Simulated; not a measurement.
# Ti6Pt2, PBEsol: a self-consistent calculation at fixed positions

Program: an electronic-structure code (development build), plane waves with its own PAW datasets. The cell matches entry 1523943 of the Crystallography Open Database, at 0.998 times its volume per atom.

## Input

Lengths are in Å, energies in eV and positions fractional. Keys for the starting density, mixing and convergence are left out.

```yaml
crystal:
  lattice:
    - [5.02622455, 0.0, 0.0]
    - [0.0, 5.02622455, 0.0]
    - [0.0, 0.0, 5.02622455]
  atoms:
    - { symbol: Ti, position: [0.25, 0.0, 0.5] }
    - { symbol: Ti, position: [0.5, 0.75, 0.0] }
    - { symbol: Ti, position: [0.75, 0.0, 0.5] }
    - { symbol: Ti, position: [0.5, 0.25, 0.0] }
    - { symbol: Ti, position: [0.0, 0.5, 0.75] }
    - { symbol: Ti, position: [0.0, 0.5, 0.25] }
    - { symbol: Pt, position: [0.0, 0.0, 0.0] }
    - { symbol: Pt, position: [0.5, 0.5, 0.5] }
kpoints:
  mp_grid: { grid: [4, 4, 4], shift: [0.5, 0.5, 0.5] }
magnetization:
  spin_polarized: false
scf:
  occupations: { method: fermi_dirac }
  lower_state_search: "off"
hamiltonian:
  pseudopotentials: { kind: paw }
  xc: pbesol
basis:
  ecutwfc: 420
```

## Result

- Free energy: -39616.5503 eV per cell, -4952.0688 eV per atom (its zero depends on the PAW datasets)
- Energy extrapolated to zero smearing: -39616.3875 eV per cell
- Valence electrons: 108
- k-points at the start of the run: 4
- Spin: not polarised

Electrons near each atom are the smooth valence density's integral over a sphere (radii in Å: Ti 1.40, Pt 1.40). The spheres may overlap, only waves up to 11 Å⁻¹ are summed, and the values aren't ionic charges.

| Atom | Electrons |
|---|---|
| Ti 1 | 11.08 |
| Ti 2 | 11.08 |
| Ti 3 | 11.08 |
| Ti 4 | 11.08 |
| Ti 5 | 11.08 |
| Ti 6 | 11.08 |
| Pt 7 | 17.16 |
| Pt 8 | 17.16 |

Long-wave Fourier components of the smooth valence density, as its integral over the cell times exp(-iG·r), in electrons:

| h k l | d, Å | Re | Im |
|---|---|---|---|
| 0 1 1 | 3.554 | 8.31 | 0.00 |
| 0 1 -1 | 3.554 | 8.31 | 0.00 |
| 1 0 1 | 3.554 | 8.31 | 0.00 |
| 1 0 -1 | 3.554 | 8.31 | 0.00 |
| 1 1 0 | 3.554 | 8.31 | 0.00 |
| 1 -1 0 | 3.554 | 8.31 | 0.00 |
| 0 0 2 | 2.513 | 30.5 | 0.00 |
| 0 2 0 | 2.513 | 30.5 | 0.00 |
| 2 0 0 | 2.513 | 30.5 | 0.00 |
| 0 1 2 | 2.248 | 22.0 | 0.00 |
| 0 1 -2 | 2.248 | 22.0 | 0.00 |
| 0 2 1 | 2.248 | -22.0 | 0.00 |
| 0 2 -1 | 2.248 | -22.0 | 0.00 |
| 1 0 2 | 2.248 | -22.0 | 0.00 |

This state isn't known to be the ground state.
